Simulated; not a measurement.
# Sn2As2SrCr2Na2S4, r2SCAN: a self-consistent calculation at fixed positions

Program: an electronic-structure code (development build), plane waves with its own PAW datasets. The cell is a stack of two films. It was generated, and needn't be a real material.

## Input

Lengths are in Å, energies in eV and positions fractional. Keys for the starting density, mixing and convergence are left out.

```yaml
crystal:
  lattice:
    - [3.658082, -0.061286, -0.029405]
    - [-0.86819, -8.031147, -0.053727]
    - [-0.072949, 0.074682, 10.093151]
  atoms:
    - { symbol: Sn, position: [0.238456, 0.730981, 0.415103] }
    - { symbol: Sn, position: [0.632023, 0.497421, 0.2227] }
    - { symbol: As, position: [0.32565, 0.918406, 0.128611] }
    - { symbol: As, position: [0.06668, 0.374881, 0.048778] }
    - { symbol: Sr, position: [0.92542, 0.120948, 0.325152] }
    - { symbol: Cr, position: [0.345354, 0.428427, 0.557574] }
    - { symbol: Cr, position: [0.843101, 0.562912, 0.803011] }
    - { symbol: Na, position: [0.851502, 0.931772, 0.555341] }
    - { symbol: Na, position: [0.352011, 0.069213, 0.791453] }
    - { symbol: S, position: [0.840869, 0.278185, 0.66851] }
    - { symbol: S, position: [0.351879, 0.418689, 0.915646] }
    - { symbol: S, position: [0.357938, 0.710669, 0.68827] }
    - { symbol: S, position: [0.835818, 0.835567, 0.921396] }
kpoints:
  mp_grid: { grid: [5, 3, 2], shift: [0.5, 0.5, 0.0] }
magnetization:
  spin_polarized: false
scf:
  occupations: { method: methfessel_paxton, width: 0.1267 }
  lower_state_search: "off"
hamiltonian:
  pseudopotentials: { kind: paw }
  xc: r2scan
basis:
  ecutwfc: 500
```

## Result

- Free energy: -38722.9559 eV per cell, -2978.6889 eV per atom (its zero depends on the PAW datasets)
- Energy extrapolated to zero smearing: -38722.9574 eV per cell
- Valence electrons: 138
- k-points at the start of the run: 16
- Spin: not polarised

Electrons near each atom are the smooth valence density's integral over a sphere (radii in Å: Sn 1.40, As 1.40, Sr 1.40, Cr 1.40, Na 1.40, S 1.32). The spheres may overlap, only waves up to 11 Å⁻¹ are summed, and the values aren't ionic charges.

| Atom | Electrons |
|---|---|
| Sn 1 | 12.21 |
| Sn 2 | 12.18 |
| As 3 | 13.71 |
| As 4 | 14.97 |
| Sr 5 | 8.05 |
| Cr 6 | 12.95 |
| Cr 7 | 13.24 |
| Na 8 | 8.43 |
| Na 9 | 8.27 |
| S 10 | 5.34 |
| S 11 | 6.39 |
| S 12 | 5.34 |
| S 13 | 5.12 |

Long-wave Fourier components of the smooth valence density, as its integral over the cell times exp(-iG·r), in electrons:

| h k l | d, Å | Re | Im |
|---|---|---|---|
| 0 0 1 | 10.091 | 1.28 | 1.63 |
| 0 1 0 | 8.044 | -18.4 | 4.78 |
| 0 1 -1 | 6.336 | -4.62 | -1.11 |
| 0 1 1 | 6.246 | -1.64 | -13.8 |
| 0 0 2 | 5.046 | -1.59 | -9.23 |
| 0 1 -2 | 4.303 | 8.23 | -1.06 |
| 0 1 2 | 4.246 | -9.35 | -1.42 |
| 0 2 0 | 4.022 | 23.7 | 20.6 |
| 0 2 -1 | 3.755 | -0.04 | 10.2 |
| 0 2 1 | 3.717 | 19.3 | 11.1 |
| 1 0 0 | 3.643 | 3.70 | -14.0 |
| 1 0 -1 | 3.445 | 10.1 | -1.49 |
| 1 -1 0 | 3.438 | -1.44 | -0.46 |
| 1 0 1 | 3.409 | -1.59 | 2.87 |

This state isn't known to be the ground state.
